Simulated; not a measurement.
# Cd2AsGeLi4S8, r2SCAN: a self-consistent calculation at fixed positions

Program: an electronic-structure code (development build), plane waves with its own PAW datasets. The cell is a crystal's, with a point defect. It was generated, and needn't be a real material.

## Input

Lengths are in Å, energies in eV and positions fractional. Keys for the starting density, mixing and convergence are left out.

```yaml
crystal:
  lattice:
    - [7.907424, -0.031756, -0.185039]
    - [-0.028113, 6.84625, -0.227011]
    - [-0.152309, -0.21107, 6.506956]
  atoms:
    - { symbol: Cd, position: [0.002066, 0.839993, 0.370256] }
    - { symbol: Cd, position: [0.49327, 0.148762, 0.874869] }
    - { symbol: As, position: [0.499159, 0.824326, 0.392198] }
    - { symbol: Ge, position: [0.987405, 0.170981, 0.86725] }
    - { symbol: Li, position: [0.761321, 0.668691, 0.880863] }
    - { symbol: Li, position: [0.745807, 0.331227, 0.363223] }
    - { symbol: Li, position: [0.243878, 0.666037, 0.879969] }
    - { symbol: Li, position: [0.250379, 0.33396, 0.373851] }
    - { symbol: S, position: [0.004621, 0.880398, 0.77012] }
    - { symbol: S, position: [0.491216, 0.123153, 0.27023] }
    - { symbol: S, position: [0.722414, 0.661966, 0.230448] }
    - { symbol: S, position: [0.767092, 0.319528, 0.753526] }
    - { symbol: S, position: [0.260637, 0.662778, 0.26066] }
    - { symbol: S, position: [0.221822, 0.338541, 0.751771] }
    - { symbol: S, position: [0.494818, 0.799288, 0.727585] }
    - { symbol: S, position: [0.98861, 0.194603, 0.216526] }
kpoints:
  mp_grid: { grid: [3, 3, 3], shift: [0.5, 0.5, 0.0] }
magnetization:
  spin_polarized: false
scf:
  occupations: { method: gaussian, width: 0.2133 }
  lower_state_search: "off"
hamiltonian:
  pseudopotentials: { kind: paw }
  xc: r2scan
total_charge: 1
basis:
  ecutwfc: 500
```

## Result

- Free energy: -33789.5640 eV per cell, -2111.8478 eV per atom (its zero depends on the PAW datasets)
- Energy extrapolated to zero smearing: -33789.5640 eV per cell
- Valence electrons: 128
- k-points at the start of the run: 14
- Spin: not polarised

Electrons near each atom are the smooth valence density's integral over a sphere (radii in Å: Cd 1.40, As 1.40, Ge 1.40, Li 1.40, S 1.32). The spheres may overlap, only waves up to 11 Å⁻¹ are summed, and the values aren't ionic charges.

| Atom | Electrons |
|---|---|
| Cd 1 | 18.62 |
| Cd 2 | 18.62 |
| As 3 | 14.19 |
| Ge 4 | 13.44 |
| Li 5 | 2.78 |
| Li 6 | 2.77 |
| Li 7 | 2.80 |
| Li 8 | 2.78 |
| S 9 | 5.52 |
| S 10 | 5.33 |
| S 11 | 5.26 |
| S 12 | 5.41 |
| S 13 | 5.33 |
| S 14 | 5.31 |
| S 15 | 5.36 |
| S 16 | 5.35 |

Long-wave Fourier components of the smooth valence density, as its integral over the cell times exp(-iG·r), in electrons:

| h k l | d, Å | Re | Im |
|---|---|---|---|
| 1 0 0 | 7.901 | -0.27 | -0.37 |
| 0 1 0 | 6.835 | 28.1 | 1.13 |
| 0 0 1 | 6.491 | -0.53 | 0.51 |
| 1 -1 0 | 5.196 | -2.07 | -2.09 |
| 1 1 0 | 5.143 | 0.38 | 2.56 |
| 1 0 -1 | 5.136 | -3.04 | 6.61 |
| 1 0 1 | 4.903 | -3.10 | -3.69 |
| 0 1 -1 | 4.870 | -29.5 | -31.2 |
| 0 1 1 | 4.559 | 29.1 | -27.7 |
| 1 1 -1 | 4.198 | -5.20 | 4.38 |
| 1 -1 1 | 4.095 | -5.20 | -5.33 |
| 1 -1 -1 | 4.019 | -1.26 | 2.39 |
| 2 0 0 | 3.950 | 44.8 | 2.44 |
| 1 1 1 | 3.882 | -3.14 | -2.65 |

This state isn't known to be the ground state.
